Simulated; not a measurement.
# C4Zn2I8, a composed functional: a self-consistent calculation at fixed positions

Program: an electronic-structure code (development build), plane waves with its own PAW datasets. The cell is a known structure type with other elements put in, then strained and with its atoms displaced. It was generated, and needn't be a real material.

## Input

Lengths are in Å, energies in eV and positions fractional. Keys for the starting density, mixing and convergence are left out.

```yaml
crystal:
  lattice:
    - [6.863905, -0.009951, -0.002668]
    - [-0.010354, 7.153742, -0.001217]
    - [2.569297, -0.005082, 7.968657]
  atoms:
    - { symbol: C, position: [0.232224, 0.537903, 0.447315] }
    - { symbol: C, position: [0.761869, 0.009388, 0.556183] }
    - { symbol: Zn, position: [0.774252, 0.470905, 0.801532] }
    - { symbol: Zn, position: [0.237697, 0.974144, 0.190286] }
    - { symbol: I, position: [0.008479, 0.235968, 0.237897] }
    - { symbol: I, position: [0.982846, 0.758492, 0.728242] }
    - { symbol: I, position: [0.032677, 0.233995, 0.697473] }
    - { symbol: I, position: [0.974105, 0.712702, 0.251325] }
    - { symbol: C, position: [0.278009, 0.506583, 0.938667] }
    - { symbol: C, position: [0.768616, 0.012873, 0.052534] }
    - { symbol: I, position: [0.584262, 0.426763, 0.621604] }
    - { symbol: I, position: [0.428095, 0.968871, 0.394522] }
    - { symbol: I, position: [0.587343, 0.427063, 0.074429] }
    - { symbol: I, position: [0.375225, 0.957877, 0.926125] }
kpoints:
  mp_grid: { grid: [3, 3, 3], shift: [0.0, 0.0, 0.0] }
magnetization:
  spin_polarized: false
scf:
  occupations: { method: fermi_dirac }
  lower_state_search: "off"
hamiltonian:
  pseudopotentials: { kind: paw }
  xc: { exchange: { b88: 0.1, pbe: 0.9 }, correlation: pbe }
basis:
  ecutwfc: 420
```

## Result

- Free energy: -67738.1531 eV per cell, -4838.4395 eV per atom (its zero depends on the PAW datasets)
- Energy extrapolated to zero smearing: -67737.9485 eV per cell
- Valence electrons: 176
- k-points at the start of the run: 14
- Spin: not polarised

Electrons near each atom are the smooth valence density's integral over a sphere (radii in Å: C 1.06, Zn 1.40, I 1.40). The spheres may overlap, only waves up to 11 Å⁻¹ are summed, and the values aren't ionic charges.

| Atom | Electrons |
|---|---|
| C 1 | 2.90 |
| C 2 | 2.90 |
| Zn 3 | 12.08 |
| Zn 4 | 12.09 |
| I 5 | 15.06 |
| I 6 | 15.02 |
| I 7 | 15.06 |
| I 8 | 15.02 |
| C 9 | 2.91 |
| C 10 | 2.89 |
| I 11 | 15.12 |
| I 12 | 15.08 |
| I 13 | 15.11 |
| I 14 | 15.28 |

Long-wave Fourier components of the smooth valence density, as its integral over the cell times exp(-iG·r), in electrons:

| h k l | d, Å | Re | Im |
|---|---|---|---|
| 0 0 1 | 7.970 | 5.85 | 0.66 |
| 0 1 0 | 7.154 | 2.67 | -6.57 |
| 1 0 0 | 6.534 | 12.3 | -1.63 |
| 1 0 1 | 6.041 | -24.6 | -2.88 |
| 0 1 -1 | 5.324 | -4.95 | 21.7 |
| 0 1 1 | 5.323 | 3.45 | -19.9 |
| 1 -1 0 | 4.831 | -7.75 | -40.9 |
| 1 1 0 | 4.818 | 7.28 | -30.8 |
| 1 -1 1 | 4.622 | 3.29 | -5.37 |
| 1 1 1 | 4.609 | 5.61 | -2.36 |
| 1 0 -1 | 4.431 | 11.0 | -1.99 |
| 1 0 2 | 3.989 | -44.4 | -14.7 |
| 0 0 2 | 3.985 | -33.9 | -13.5 |
| 1 -1 -1 | 3.769 | -4.01 | -18.7 |

This state isn't known to be the ground state.
